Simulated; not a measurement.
# Ge2Tb2Ti2, PBE: a self-consistent calculation at fixed positions

Program: an electronic-structure code (development build), plane waves with its own PAW datasets. The cell matches entry 1522161 of the Crystallography Open Database, at 1.040 times its volume per atom.

## Input

Lengths are in Å, energies in eV and positions fractional. Keys for the starting density, mixing and convergence are left out.

```yaml
crystal:
  lattice:
    - [4.112552, 0.0, 0.0]
    - [0.0, 4.112552, 0.0]
    - [0.0, 0.0, 7.774234]
  atoms:
    - { symbol: Ge, position: [0.25, 0.25, 0.2427] }
    - { symbol: Ge, position: [0.75, 0.75, 0.7573] }
    - { symbol: Tb, position: [0.25, 0.25, 0.6526] }
    - { symbol: Tb, position: [0.75, 0.75, 0.3474] }
    - { symbol: Ti, position: [0.75, 0.25, 0.0] }
    - { symbol: Ti, position: [0.25, 0.75, 0.0] }
kpoints:
  mp_grid: { grid: [5, 5, 3], shift: [0.0, 0.0, 0.5] }
magnetization:
  spin_polarized: false
scf:
  occupations: { method: fermi_dirac }
  lower_state_search: "off"
hamiltonian:
  pseudopotentials: { kind: paw }
  xc: pbe
basis:
  ecutwfc: 420
```

## Result

- Free energy: -33470.5347 eV per cell, -5578.4224 eV per atom (its zero depends on the PAW datasets)
- Energy extrapolated to zero smearing: -33469.6606 eV per cell
- Valence electrons: 90
- k-points at the start of the run: 12
- Spin: not polarised

Electrons near each atom are the smooth valence density's integral over a sphere (radii in Å: Ge 1.40, Tb 1.40, Ti 1.40). The spheres may overlap, only waves up to 11 Å⁻¹ are summed, and the values aren't ionic charges.

| Atom | Electrons |
|---|---|
| Ge 1 | 13.11 |
| Ge 2 | 13.11 |
| Tb 3 | 16.85 |
| Tb 4 | 16.85 |
| Ti 5 | 10.80 |
| Ti 6 | 10.80 |

Long-wave Fourier components of the smooth valence density, as its integral over the cell times exp(-iG·r), in electrons:

| h k l | d, Å | Re | Im |
|---|---|---|---|
| 0 0 1 | 7.774 | 3.32 | 0.00 |
| 0 0 2 | 3.887 | -14.2 | 0.00 |
| 0 1 1 | 3.635 | 0.26 | 0.00 |
| 0 1 -1 | 3.635 | -0.26 | 0.00 |
| 1 0 1 | 3.635 | 0.26 | 0.00 |
| 1 0 -1 | 3.635 | -0.26 | 0.00 |
| 1 1 0 | 2.908 | -27.7 | 0.00 |
| 1 -1 0 | 2.908 | 27.7 | 0.00 |
| 0 1 2 | 2.825 | -22.5 | 0.00 |
| 0 1 -2 | 2.825 | 22.5 | 0.00 |
| 1 0 2 | 2.825 | -22.5 | 0.00 |
| 1 0 -2 | 2.825 | 22.5 | 0.00 |
| 1 1 1 | 2.724 | 24.9 | 0.00 |
| 1 1 -1 | 2.724 | 24.9 | 0.00 |

This state isn't known to be the ground state.
